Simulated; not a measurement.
# ONi2Si2, PBE: a self-consistent calculation at fixed positions

Program: an electronic-structure code (development build), plane waves with its own PAW datasets. The cell is a known structure type with other elements put in, then strained and with its atoms displaced. It was generated, and needn't be a real material.

## Input

Lengths are in Å, energies in eV and positions fractional. Keys for the starting density, mixing and convergence are left out.

```yaml
crystal:
  lattice:
    - [0.021476, 3.718928, -0.018996]
    - [3.823755, 0.021476, 0.087712]
    - [1.816726, 1.893134, -4.362211]
  atoms:
    - { symbol: O, position: [0.967459, 0.955063, 0.00811] }
    - { symbol: Ni, position: [0.744349, 0.236071, 0.526539] }
    - { symbol: Ni, position: [0.213903, 0.728858, 0.542028] }
    - { symbol: Si, position: [0.354524, 0.358148, 0.245898] }
    - { symbol: Si, position: [0.60079, 0.642407, 0.763601] }
kpoints:
  mp_grid: { grid: [5, 5, 4], shift: [0.0, 0.5, 0.5] }
magnetization:
  spin_polarized: false
scf:
  occupations: { method: fermi_dirac }
  lower_state_search: "off"
hamiltonian:
  pseudopotentials: { kind: paw }
  xc: pbe
basis:
  ecutwfc: 420
```

## Result

- Free energy: -13514.9032 eV per cell, -2702.9806 eV per atom (its zero depends on the PAW datasets)
- Energy extrapolated to zero smearing: -13514.8798 eV per cell
- Valence electrons: 50
- k-points at the start of the run: 50
- Spin: not polarised

Electrons near each atom are the smooth valence density's integral over a sphere (radii in Å: O 0.95, Ni 1.38, Si 1.40). The spheres may overlap, only waves up to 11 Å⁻¹ are summed, and the values aren't ionic charges.

| Atom | Electrons |
|---|---|
| O 1 | 5.32 |
| Ni 2 | 18.17 |
| Ni 3 | 18.18 |
| Si 4 | 3.80 |
| Si 5 | 4.31 |

Long-wave Fourier components of the smooth valence density, as its integral over the cell times exp(-iG·r), in electrons:

| h k l | d, Å | Re | Im |
|---|---|---|---|
| 0 0 1 | 4.393 | -25.0 | 6.40 |
| 0 1 0 | 3.565 | 2.02 | 1.30 |
| 0 1 1 | 3.445 | 1.53 | 1.22 |
| 1 0 1 | 3.438 | 1.22 | 0.58 |
| 1 0 0 | 3.411 | 5.39 | 1.06 |
| 1 1 1 | 2.680 | -20.4 | 1.22 |
| 1 -1 0 | 2.649 | -19.9 | -0.60 |
| 0 1 -1 | 2.379 | 5.58 | 1.77 |
| 1 1 0 | 2.314 | 25.6 | 7.17 |
| 1 0 2 | 2.313 | 3.88 | 0.38 |
| 1 -1 1 | 2.310 | 26.4 | -4.97 |
| 1 0 -1 | 2.289 | 0.59 | -0.14 |
| 0 1 2 | 2.273 | 5.45 | 0.00 |
| 1 1 2 | 2.263 | 25.9 | -3.00 |

This state isn't known to be the ground state.
